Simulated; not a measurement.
# Pt4Gd4, PBE +U: a self-consistent calculation at fixed positions

Program: an electronic-structure code (development build), plane waves with its own PAW datasets. The cell matches entry 2310168 of the Crystallography Open Database, at 0.981 times its volume per atom.

## Input

Lengths are in Å, energies in eV and positions fractional. Keys for the starting density, mixing and convergence are left out.

```yaml
crystal:
  lattice:
    - [7.11785427, 0.0, 0.0]
    - [0.0, 4.42928452, 0.0]
    - [0.0, 0.0, 5.53809599]
  atoms:
    - { symbol: Pt, position: [0.04, 0.25, 0.653] }
    - { symbol: Pt, position: [0.46, 0.75, 0.153] }
    - { symbol: Pt, position: [0.54, 0.25, 0.847] }
    - { symbol: Pt, position: [0.96, 0.75, 0.347] }
    - { symbol: Gd, position: [0.185, 0.25, 0.144] }
    - { symbol: Gd, position: [0.315, 0.75, 0.644] }
    - { symbol: Gd, position: [0.685, 0.25, 0.356] }
    - { symbol: Gd, position: [0.815, 0.75, 0.856] }
kpoints:
  mp_grid: { grid: [3, 4, 3], shift: [0.5, 0.0, 0.0] }
magnetization:
  spin_polarized: true
scf:
  occupations: { method: fermi_dirac }
hamiltonian:
  pseudopotentials: { kind: paw }
  xc: pbe
  hubbard:
    projectors: all-electron-ortho-atomic
    sites: [{ species: Gd, l: f, u_eff: 3.48 }]
basis:
  ecutwfc: 420
```

## Result

- Free energy: -87429.9914 eV per cell, -10928.7489 eV per atom (its zero depends on the PAW datasets)
- Energy extrapolated to zero smearing: -87429.9166 eV per cell
- Valence electrons: 144
- k-points at the start of the run: 12
- Spin: collinear
- Total spin moment of the cell: about 28.8 μB

Electrons near each atom are the smooth valence density's integral over a sphere (radii in Å: Pt 1.40, Gd 1.40). The spheres may overlap, only waves up to 11 Å⁻¹ are summed, and the values aren't ionic charges. The spin moments are the program's own, from other spheres that don't overlap.

| Atom | Electrons | Spin moment, μB |
|---|---|---|
| Pt 1 | 17.10 | -0.04 |
| Pt 2 | 17.10 | -0.04 |
| Pt 3 | 17.10 | -0.04 |
| Pt 4 | 17.10 | -0.04 |
| Gd 5 | 15.78 | 7.05 |
| Gd 6 | 15.78 | 7.05 |
| Gd 7 | 15.78 | 7.05 |
| Gd 8 | 15.78 | 7.05 |

Long-wave Fourier components of the smooth valence density, as its integral over the cell times exp(-iG·r), in electrons:

| h k l | d, Å | Re | Im |
|---|---|---|---|
| 1 0 1 | 4.371 | -18.0 | 0.00 |
| 1 0 -1 | 4.371 | -18.0 | 0.00 |
| 2 0 0 | 3.559 | 11.4 | 0.00 |
| 0 1 1 | 3.459 | 3.75 | 0.00 |
| 0 1 -1 | 3.459 | -3.75 | 0.00 |
| 1 1 1 | 3.111 | -17.9 | 0.00 |
| 1 1 -1 | 3.111 | -17.9 | 0.00 |
| 1 -1 1 | 3.111 | 17.9 | 0.00 |
| 1 -1 -1 | 3.111 | 17.9 | 0.00 |
| 2 0 1 | 2.994 | -6.54 | 0.00 |
| 2 0 -1 | 2.994 | 6.54 | 0.00 |
| 2 1 0 | 2.774 | -47.6 | 0.00 |
| 2 -1 0 | 2.774 | 47.6 | 0.00 |
| 0 0 2 | 2.769 | -23.2 | 0.00 |

This state isn't known to be the ground state.
